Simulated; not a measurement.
# Cu2F4, r2SCAN +U: a self-consistent calculation at fixed positions

Program: an electronic-structure code (development build), plane waves with its own PAW datasets. The cell is strained, with displaced atoms. It was generated, and needn't be a real material.

## Input

Lengths are in Å, energies in eV and positions fractional. Keys for the starting density, mixing and convergence are left out.

```yaml
crystal:
  lattice:
    - [3.496636, -0.087846, 0.097316]
    - [-0.121296, 4.418153, 0.153029]
    - [0.704102, 0.139463, 4.634469]
  atoms:
    - { symbol: Cu, position: [0.983591, 0.982134, 0.012885] }
    - { symbol: Cu, position: [0.407202, 0.507703, 0.467272] }
    - { symbol: F, position: [0.936372, 0.330268, 0.33557] }
    - { symbol: F, position: [0.586343, 0.781368, 0.217014] }
    - { symbol: F, position: [0.00204, 0.711755, 0.715233] }
    - { symbol: F, position: [0.456058, 0.148827, 0.783279] }
kpoints:
  mp_grid: { grid: [5, 4, 4], shift: [0.0, 0.5, 0.0] }
magnetization:
  spin_polarized: true
scf:
  occupations: { method: gaussian, width: 0.2122 }
hamiltonian:
  pseudopotentials: { kind: paw }
  xc: r2scan
  hubbard:
    projectors: all-electron-ortho-atomic
    sites: [{ species: Cu, l: d, u: 6.24, j: 0.75 }]
basis:
  ecutwfc: 500
```

## Result

- Free energy: -16497.8981 eV per cell, -2749.6497 eV per atom (its zero depends on the PAW datasets)
- Energy extrapolated to zero smearing: -16497.8981 eV per cell
- Valence electrons: 66
- k-points at the start of the run: 40
- Spin: collinear
- Total spin moment of the cell: about 0.0 μB

Electrons near each atom are the smooth valence density's integral over a sphere (radii in Å: Cu 1.40, F 0.96). The spheres may overlap, only waves up to 11 Å⁻¹ are summed, and the values aren't ionic charges. The spin moments are the program's own, from other spheres that don't overlap.

| Atom | Electrons | Spin moment, μB |
|---|---|---|
| Cu 1 | 19.15 | -0.78 |
| Cu 2 | 19.31 | 0.78 |
| F 3 | 6.74 | 0.00 |
| F 4 | 6.97 | 0.01 |
| F 5 | 6.76 | -0.03 |
| F 6 | 6.73 | -0.02 |

Long-wave Fourier components of the smooth valence density, as its integral over the cell times exp(-iG·r), in electrons:

| h k l | d, Å | Re | Im |
|---|---|---|---|
| 0 0 1 | 4.604 | -1.73 | -3.85 |
| 0 1 0 | 4.406 | 0.34 | 4.32 |
| 1 0 0 | 3.437 | 3.05 | -3.12 |
| 0 1 1 | 3.301 | 32.4 | 7.66 |
| 0 1 -1 | 3.077 | 30.6 | -2.58 |
| 1 0 1 | 3.029 | 24.8 | 10.1 |
| 1 -1 0 | 2.797 | 19.5 | 6.25 |
| 1 1 0 | 2.631 | 15.7 | 9.00 |
| 1 0 -1 | 2.543 | 14.6 | 6.17 |
| 1 -1 1 | 2.507 | 22.8 | -12.7 |
| 1 1 1 | 2.485 | -12.9 | -6.87 |
| 0 0 2 | 2.302 | 9.15 | 5.12 |
| 1 -1 -1 | 2.289 | -12.0 | -3.66 |
| 0 2 0 | 2.203 | 12.4 | 0.72 |

This state isn't known to be the ground state.
